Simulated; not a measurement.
# Ru2Te4, HSE06: a self-consistent calculation at fixed positions

Program: an electronic-structure code (development build), plane waves with its own PAW datasets. The cell matches entry 1528256 of the Crystallography Open Database, at 1.019 times its volume per atom.

## Input

Lengths are in Å, energies in eV and positions fractional. Keys for the starting density, mixing and convergence are left out.

```yaml
crystal:
  lattice:
    - [5.325023, 0.0, 0.0]
    - [0.0, 6.444873, 0.0]
    - [0.0, 0.0, 4.037216]
  atoms:
    - { symbol: Ru, position: [0.0, 0.0, 0.0] }
    - { symbol: Ru, position: [0.5, 0.5, 0.5] }
    - { symbol: Te, position: [0.2181, 0.3676, 0.0] }
    - { symbol: Te, position: [0.7819, 0.6324, 0.0] }
    - { symbol: Te, position: [0.7181, 0.1324, 0.5] }
    - { symbol: Te, position: [0.2819, 0.8676, 0.5] }
kpoints:
  mp_grid: { grid: [2, 2, 3], shift: [0, 0, 0] }
magnetization:
  spin_polarized: false
scf:
  occupations: { method: fermi_dirac }
hamiltonian:
  pseudopotentials: { kind: paw }
  xc: hse06
basis:
  ecutwfc: 420
```

## Result

The hybrid ran on the mesh above. Its free energy and density were then corrected to a 4×3×5 mesh, by adding the change that a PBE run showed between the two meshes.

- Free energy: -39701.2647 eV per cell, -6616.8775 eV per atom (its zero depends on the PAW datasets)
- Valence electrons: 96
- k-points at the start of the run: 8
- Spin: not polarised

Electrons near each atom are the smooth valence density's integral over a sphere (radii in Å: Ru 1.40, Te 1.40). The spheres may overlap, only waves up to 11 Å⁻¹ are summed, and the values aren't ionic charges.

| Atom | Electrons |
|---|---|
| Ru 1 | 15.33 |
| Ru 2 | 15.33 |
| Te 3 | 14.18 |
| Te 4 | 14.18 |
| Te 5 | 14.18 |
| Te 6 | 14.18 |

Long-wave Fourier components of the smooth valence density, as its integral over the cell times exp(-iG·r), in electrons:

| h k l | d, Å | Re | Im |
|---|---|---|---|
| 1 1 0 | 4.105 | 18.0 | 0.00 |
| 1 -1 0 | 4.105 | 18.0 | 0.00 |
| 0 1 1 | 3.421 | -6.30 | 0.00 |
| 0 1 -1 | 3.421 | -6.30 | 0.00 |
| 0 2 0 | 3.222 | 17.0 | 0.00 |
| 1 0 1 | 3.217 | 28.5 | 0.00 |
| 1 0 -1 | 3.217 | 28.5 | 0.00 |
| 1 1 1 | 2.878 | -26.0 | 0.00 |
| 1 1 -1 | 2.878 | -26.0 | 0.00 |
| 1 -1 1 | 2.878 | 26.0 | 0.00 |
| 1 -1 -1 | 2.878 | 26.0 | 0.00 |
| 1 2 0 | 2.757 | 33.8 | 0.00 |
| 1 -2 0 | 2.757 | -33.8 | 0.00 |
| 2 0 0 | 2.663 | -13.8 | 0.00 |

This state isn't known to be the ground state.
